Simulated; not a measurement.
# Mg8Er4, PBE: a self-consistent calculation at fixed positions

Program: an electronic-structure code (development build), plane waves with its own PAW datasets. The cell matches entry 1524755 of the Crystallography Open Database, at 0.991 times its volume per atom.

## Input

Lengths are in Å, energies in eV and positions fractional. Keys for the starting density, mixing and convergence are left out.

```yaml
crystal:
  lattice:
    - [2.990468, 5.179639, 0.0]
    - [-2.990468, 5.179639, 0.0]
    - [0.0, 0.0, 9.669179]
  atoms:
    - { symbol: Mg, position: [0.833, 0.833, 0.25] }
    - { symbol: Mg, position: [0.167, 0.666, 0.75] }
    - { symbol: Mg, position: [0.334, 0.833, 0.25] }
    - { symbol: Mg, position: [0.167, 0.167, 0.75] }
    - { symbol: Mg, position: [0.833, 0.334, 0.25] }
    - { symbol: Mg, position: [0.666, 0.167, 0.75] }
    - { symbol: Mg, position: [0.0, 0.0, 0.0] }
    - { symbol: Mg, position: [0.0, 0.0, 0.5] }
    - { symbol: Er, position: [0.3333, 0.3334, 0.063] }
    - { symbol: Er, position: [0.6666, 0.6667, 0.563] }
    - { symbol: Er, position: [0.3333, 0.3334, 0.437] }
    - { symbol: Er, position: [0.6667, 0.6667, 0.937] }
kpoints:
  mp_grid: { grid: [4, 4, 2], shift: [0.0, 0.0, 0.5] }
magnetization:
  spin_polarized: false
scf:
  occupations: { method: fermi_dirac }
  lower_state_search: "off"
hamiltonian:
  pseudopotentials: { kind: paw }
  xc: pbe
basis:
  ecutwfc: 420
```

## Result

- Free energy: -63736.2945 eV per cell, -5311.3579 eV per atom (its zero depends on the PAW datasets)
- Energy extrapolated to zero smearing: -63735.1358 eV per cell
- Valence electrons: 168
- k-points at the start of the run: 10
- Spin: not polarised

Electrons near each atom are the smooth valence density's integral over a sphere (radii in Å: Mg 1.40, Er 1.40). The spheres may overlap, only waves up to 11 Å⁻¹ are summed, and the values aren't ionic charges.

| Atom | Electrons |
|---|---|
| Mg 1 | 8.98 |
| Mg 2 | 8.98 |
| Mg 3 | 8.98 |
| Mg 4 | 8.98 |
| Mg 5 | 8.98 |
| Mg 6 | 8.98 |
| Mg 7 | 8.98 |
| Mg 8 | 8.98 |
| Er 9 | 19.94 |
| Er 10 | 19.94 |
| Er 11 | 19.94 |
| Er 12 | 19.94 |

Long-wave Fourier components of the smooth valence density, as its integral over the cell times exp(-iG·r), in electrons:

| h k l | d, Å | Re | Im |
|---|---|---|---|
| 0 1 0 | 5.180 | -11.4 | 0.01 |
| 1 0 0 | 5.180 | -11.4 | -0.01 |
| 1 1 0 | 5.180 | -11.4 | 0.01 |
| 0 0 2 | 4.835 | 17.3 | 0.00 |
| 0 1 1 | 4.566 | -9.35 | 0.01 |
| 0 1 -1 | 4.566 | 9.35 | -0.01 |
| 1 1 1 | 4.566 | 9.34 | 0.00 |
| 1 1 -1 | 4.566 | -9.36 | 0.01 |
| 1 0 1 | 4.566 | -9.34 | 0.00 |
| 1 0 -1 | 4.566 | 9.36 | 0.01 |
| 0 1 2 | 3.534 | -14.7 | 0.01 |
| 0 1 -2 | 3.534 | -14.7 | 0.01 |
| 1 0 2 | 3.534 | -14.7 | 0.00 |
| 1 0 -2 | 3.534 | -14.7 | -0.01 |

This state isn't known to be the ground state.
